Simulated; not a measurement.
# NaBa2FeN6, a composed functional: a self-consistent calculation at fixed positions

Program: an electronic-structure code (development build), plane waves with its own PAW datasets. The cell is a known structure type with other elements put in, at an estimated volume. It was generated, and needn't be a real material.

## Input

Lengths are in Å, energies in eV and positions fractional. Keys for the starting density, mixing and convergence are left out.

```yaml
crystal:
  lattice:
    - [0.0, 4.190901, 4.190901]
    - [4.190901, 0.0, 4.190901]
    - [4.190901, 4.190901, 0.0]
  atoms:
    - { symbol: Na, position: [0.5, 0.5, 0.5] }
    - { symbol: Ba, position: [0.25, 0.25, 0.25] }
    - { symbol: Ba, position: [0.75, 0.75, 0.75] }
    - { symbol: Fe, position: [0.0, 0.0, 0.0] }
    - { symbol: "N", position: [0.776, 0.224, 0.224] }
    - { symbol: "N", position: [0.224, 0.776, 0.224] }
    - { symbol: "N", position: [0.224, 0.776, 0.776] }
    - { symbol: "N", position: [0.776, 0.224, 0.776] }
    - { symbol: "N", position: [0.224, 0.224, 0.776] }
    - { symbol: "N", position: [0.776, 0.776, 0.224] }
kpoints:
  mp_grid: { grid: [4, 4, 4], shift: [0.0, 0.0, 0.0] }
magnetization:
  spin_polarized: false
scf:
  occupations: { method: fermi_dirac, width: 0.0612 }
  lower_state_search: "off"
hamiltonian:
  pseudopotentials: { kind: paw }
  xc: { exchange: r2scan, correlation: pbe }
basis:
  ecutwfc: 500
```

## Result

- Free energy: -20201.9297 eV per cell, -2020.1930 eV per atom (its zero depends on the PAW datasets)
- Energy extrapolated to zero smearing: -20201.8291 eV per cell
- Valence electrons: 75
- k-points at the start of the run: 8
- Spin: not polarised

Electrons near each atom are the smooth valence density's integral over a sphere (radii in Å: Na 1.40, Ba 1.40, Fe 1.40, N 1.02). The spheres may overlap, only waves up to 11 Å⁻¹ are summed, and the values aren't ionic charges.

| Atom | Electrons |
|---|---|
| Na 1 | 8.68 |
| Ba 2 | 7.36 |
| Ba 3 | 7.36 |
| Fe 4 | 17.49 |
| N 5 | 4.56 |
| N 6 | 4.56 |
| N 7 | 4.56 |
| N 8 | 4.56 |
| N 9 | 4.56 |
| N 10 | 4.56 |

Long-wave Fourier components of the smooth valence density, as its integral over the cell times exp(-iG·r), in electrons:

| h k l | d, Å | Re | Im |
|---|---|---|---|
| 0 0 1 | 4.839 | 10.1 | 0.00 |
| 0 1 0 | 4.839 | 10.1 | 0.00 |
| 1 0 0 | 4.839 | 10.1 | 0.00 |
| 1 1 1 | 4.839 | 10.1 | 0.00 |
| 0 1 1 | 4.191 | 18.3 | 0.00 |
| 1 0 1 | 4.191 | 18.3 | 0.00 |
| 1 1 0 | 4.191 | 18.3 | 0.00 |
| 0 1 -1 | 2.963 | 18.5 | 0.00 |
| 1 0 -1 | 2.963 | 18.5 | 0.00 |
| 1 1 2 | 2.963 | 18.5 | 0.00 |
| 1 2 1 | 2.963 | 18.5 | 0.00 |
| 1 -1 0 | 2.963 | 18.5 | 0.00 |
| 2 1 1 | 2.963 | 18.5 | 0.00 |
| 0 1 2 | 2.527 | 3.10 | 0.00 |

This state isn't known to be the ground state.
